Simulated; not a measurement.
# Au2Na2Ba7O16, r2SCAN: a self-consistent calculation at fixed positions

Program: an electronic-structure code (development build), plane waves with its own PAW datasets. The cell is a crystal's, with a point defect. It was generated, and needn't be a real material.

## Input

Lengths are in Å, energies in eV and positions fractional. Keys for the starting density, mixing and convergence are left out.

```yaml
crystal:
  lattice:
    - [-3.07634, 3.015181, 7.886315]
    - [6.138865, -0.014441, 0.000241]
    - [-0.028883, 12.259897, -0.087997]
  atoms:
    - { symbol: Au, position: [0.998055, 0.002971, 0.005093] }
    - { symbol: Au, position: [0.000638, 0.984916, 0.500198] }
    - { symbol: Na, position: [0.998994, 0.494634, 0.249231] }
    - { symbol: Na, position: [0.008572, 0.506592, 0.745079] }
    - { symbol: Ba, position: [0.226399, 0.123572, 0.189346] }
    - { symbol: Ba, position: [0.249737, 0.130198, 0.677328] }
    - { symbol: Ba, position: [0.225771, 0.612238, 0.945831] }
    - { symbol: Ba, position: [0.762428, 0.88354, 0.309883] }
    - { symbol: Ba, position: [0.756201, 0.874095, 0.806113] }
    - { symbol: Ba, position: [0.761947, 0.369851, 0.547335] }
    - { symbol: Ba, position: [0.75809, 0.366081, 0.062415] }
    - { symbol: O, position: [0.694346, 0.347293, 0.332551] }
    - { symbol: O, position: [0.711548, 0.367573, 0.820466] }
    - { symbol: O, position: [0.285775, 0.64893, 0.179827] }
    - { symbol: O, position: [0.307269, 0.657321, 0.678073] }
    - { symbol: O, position: [0.522453, 0.258718, 0.872423] }
    - { symbol: O, position: [0.513634, 0.261806, 0.371402] }
    - { symbol: O, position: [0.487655, 0.75149, 0.62772] }
    - { symbol: O, position: [0.479311, 0.739581, 0.13086] }
    - { symbol: O, position: [0.998895, 0.240084, 0.114936] }
    - { symbol: O, position: [0.989211, 0.242559, 0.624213] }
    - { symbol: O, position: [0.003919, 0.773185, 0.114073] }
    - { symbol: O, position: [0.990385, 0.756176, 0.631958] }
    - { symbol: O, position: [0.005534, 0.786203, 0.383362] }
    - { symbol: O, position: [0.997048, 0.756303, 0.883527] }
    - { symbol: O, position: [0.004934, 0.238969, 0.37727] }
    - { symbol: O, position: [0.999769, 0.231514, 0.87794] }
kpoints:
  mp_grid: { grid: [3, 3, 2], shift: [0.5, 0.5, 0.5] }
magnetization:
  spin_polarized: false
scf:
  occupations: { method: fermi_dirac }
  lower_state_search: "off"
hamiltonian:
  pseudopotentials: { kind: paw }
  xc: r2scan
basis:
  ecutwfc: 500
```

## Result

- Free energy: -80151.9238 eV per cell, -2968.5898 eV per atom (its zero depends on the PAW datasets)
- Energy extrapolated to zero smearing: -80151.6460 eV per cell
- Valence electrons: 222
- k-points at the start of the run: 9
- Spin: not polarised

Electrons near each atom are the smooth valence density's integral over a sphere (radii in Å: Au 1.40, Na 1.40, Ba 1.40, O 0.95). The spheres may overlap, only waves up to 11 Å⁻¹ are summed, and the values aren't ionic charges.

| Atom | Electrons |
|---|---|
| Au 1 | 18.19 |
| Au 2 | 18.09 |
| Na 3 | 8.49 |
| Na 4 | 8.59 |
| Ba 5 | 7.32 |
| Ba 6 | 7.27 |
| Ba 7 | 7.32 |
| Ba 8 | 7.30 |
| Ba 9 | 7.31 |
| Ba 10 | 7.29 |
| Ba 11 | 7.29 |
| O 12 | 5.68 |
| O 13 | 5.58 |
| O 14 | 5.53 |
| O 15 | 5.64 |
| O 16 | 5.53 |
| O 17 | 5.59 |
| O 18 | 5.60 |
| O 19 | 5.48 |
| O 20 | 5.67 |
| O 21 | 5.54 |
| O 22 | 5.66 |
| O 23 | 5.57 |
| O 24 | 5.67 |
| O 25 | 5.57 |
| O 26 | 5.56 |
| O 27 | 5.59 |

Long-wave Fourier components of the smooth valence density, as its integral over the cell times exp(-iG·r), in electrons:

| h k l | d, Å | Re | Im |
|---|---|---|---|
| 0 0 1 | 11.486 | 7.22 | 2.23 |
| 1 0 1 | 7.938 | 4.00 | -8.40 |
| 1 0 0 | 7.908 | 74.0 | 8.37 |
| 0 0 2 | 5.743 | 0.99 | -6.50 |
| 0 1 0 | 5.723 | 11.1 | -4.46 |
| 1 -1 0 | 5.723 | 10.4 | -4.62 |
| 1 0 2 | 5.688 | -0.96 | 3.31 |
| 1 0 -1 | 5.655 | 1.27 | -5.82 |
| 1 -1 1 | 5.412 | -5.53 | 3.37 |
| 0 1 1 | 5.393 | -8.46 | 0.00 |
| 0 1 -1 | 4.889 | -1.42 | 6.14 |
| 1 -1 -1 | 4.874 | -3.51 | 8.80 |
| 1 -1 2 | 4.348 | 47.5 | -2.28 |
| 0 1 2 | 4.327 | 47.8 | -2.46 |

This state isn't known to be the ground state.
